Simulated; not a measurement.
# GeTlAgS4Ba, a composed functional: a self-consistent calculation at fixed positions

Program: an electronic-structure code (development build), plane waves with its own PAW datasets. The cell is a crystal's, with a point defect. It was generated, and needn't be a real material.

## Input

Lengths are in Å, energies in eV and positions fractional. Keys for the starting density, mixing and convergence are left out.

```yaml
crystal:
  lattice:
    - [-3.48642, 3.454192, 4.126866]
    - [3.545289, -3.400225, 4.131041]
    - [3.495269, 3.409074, -4.080903]
  atoms:
    - { symbol: Ge, position: [0.461378, 0.434215, 0.972392] }
    - { symbol: Tl, position: [0.757858, 0.282093, 0.541892] }
    - { symbol: Ag, position: [0.204515, 0.699663, 0.444185] }
    - { symbol: S, position: [0.58801, 0.535323, 0.410196] }
    - { symbol: S, position: [0.46377, 0.869568, 0.993029] }
    - { symbol: S, position: [0.155471, 0.137162, 0.605138] }
    - { symbol: S, position: [0.808659, 0.462157, 0.011457] }
    - { symbol: Ba, position: [0.006375, 0.973366, 0.987624] }
kpoints:
  mp_grid: { grid: [4, 4, 4], shift: [0.5, 0.5, 0.5] }
magnetization:
  spin_polarized: false
scf:
  occupations: { method: gaussian, width: 0.0175 }
  lower_state_search: "off"
hamiltonian:
  pseudopotentials: { kind: paw }
  xc: { exchange: { rpbe: 0.61, slater: 0.39 }, correlation: pbe }
basis:
  ecutwfc: 420
```

## Result

- Free energy: -32483.4997 eV per cell, -4060.4375 eV per atom (its zero depends on the PAW datasets)
- Energy extrapolated to zero smearing: -32483.4997 eV per cell
- Valence electrons: 80
- k-points at the start of the run: 32
- Spin: not polarised

Electrons near each atom are the smooth valence density's integral over a sphere (radii in Å: Ge 1.40, Tl 1.40, Ag 1.40, S 1.32, Ba 1.40). The spheres may overlap, only waves up to 11 Å⁻¹ are summed, and the values aren't ionic charges.

| Atom | Electrons |
|---|---|
| Ge 1 | 13.39 |
| Tl 2 | 11.47 |
| Ag 3 | 17.96 |
| S 4 | 5.42 |
| S 5 | 5.16 |
| S 6 | 5.45 |
| S 7 | 5.55 |
| Ba 8 | 7.34 |

Long-wave Fourier components of the smooth valence density, as its integral over the cell times exp(-iG·r), in electrons:

| h k l | d, Å | Re | Im |
|---|---|---|---|
| 0 1 0 | 5.395 | -14.4 | 1.68 |
| 1 0 -1 | 5.320 | -7.84 | 5.55 |
| 1 0 0 | 5.312 | -4.20 | -6.73 |
| 0 1 -1 | 5.244 | -8.59 | -8.86 |
| 0 0 1 | 4.920 | -5.24 | -0.16 |
| 1 -1 0 | 4.908 | -5.89 | -7.37 |
| 1 1 -1 | 4.128 | -13.2 | 1.65 |
| 1 -1 -1 | 3.520 | 25.0 | -6.74 |
| 1 -1 1 | 3.431 | 25.1 | 3.57 |
| 1 1 0 | 3.193 | 29.1 | 1.89 |
| 0 2 -1 | 3.160 | 30.7 | 18.8 |
| 2 0 -1 | 3.159 | 32.8 | 15.0 |
| 1 1 -2 | 3.133 | 32.9 | -5.62 |
| 0 1 1 | 2.949 | 7.63 | -3.11 |

This state isn't known to be the ground state.
